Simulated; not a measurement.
# NiS, a composed functional: a self-consistent calculation at fixed positions

Program: an electronic-structure code (development build), plane waves with its own PAW datasets. The cell is a known structure type with other elements put in, then strained and with its atoms displaced. It was generated, and needn't be a real material.

## Input

Lengths are in Å, energies in eV and positions fractional. Keys for the starting density, mixing and convergence are left out.

```yaml
crystal:
  lattice:
    - [0.027092, 2.838772, 2.799047]
    - [2.836685, 0.012916, 2.813223]
    - [2.821992, 2.838255, 0.027609]
  atoms:
    - { symbol: Ni, position: [0.008588, 0.007245, 0.989141] }
    - { symbol: S, position: [0.251014, 0.245312, 0.248067] }
kpoints:
  mp_grid: { grid: [3, 3, 3], shift: [0, 0, 0] }
magnetization:
  spin_polarized: false
scf:
  occupations: { method: cold, width: 0.0428 }
hamiltonian:
  pseudopotentials: { kind: paw }
  xc:
    exchange: pbe
    correlation: pbe
    exx: { coeff: 0.242, omega: 0.235 }
basis:
  ecutwfc: 420
```

## Result

The hybrid ran on the mesh above. Its free energy and density were then corrected to a 6×6×6 mesh, by adding the change that a PBE run showed between the two meshes.

- Free energy: -6739.6335 eV per cell, -3369.8167 eV per atom (its zero depends on the PAW datasets)
- Valence electrons: 24
- k-points at the start of the run: 14
- Spin: not polarised

Electrons near each atom are the smooth valence density's integral over a sphere (radii in Å: Ni 1.38, S 1.32). The spheres may overlap, only waves up to 11 Å⁻¹ are summed, and the values aren't ionic charges.

| Atom | Electrons |
|---|---|
| Ni 1 | 17.21 |
| S 2 | 5.18 |

Long-wave Fourier components of the smooth valence density, as its integral over the cell times exp(-iG·r), in electrons:

| h k l | d, Å | Re | Im |
|---|---|---|---|
| 1 1 1 | 3.275 | 14.0 | 2.50 |
| 0 1 0 | 3.255 | 14.1 | -3.55 |
| 1 0 0 | 3.233 | 14.0 | -3.64 |
| 0 0 1 | 3.232 | 14.0 | -1.92 |
| 1 0 1 | 2.832 | 10.9 | 0.21 |
| 0 1 1 | 2.816 | 10.9 | 0.23 |
| 1 1 0 | 2.792 | 10.8 | -1.35 |
| 1 1 2 | 2.001 | 11.3 | 0.43 |
| 1 2 1 | 1.998 | 11.2 | -0.75 |
| 2 1 1 | 1.993 | 11.2 | -0.87 |
| 1 -1 0 | 1.992 | 11.3 | -0.11 |
| 0 1 -1 | 1.984 | 11.2 | -1.19 |
| 1 0 -1 | 1.968 | 11.1 | -1.29 |
| 2 1 2 | 1.711 | 9.16 | -0.36 |

A later search on this cell and these settings reached a state 19 meV per atom lower, so the state above isn't the ground state.
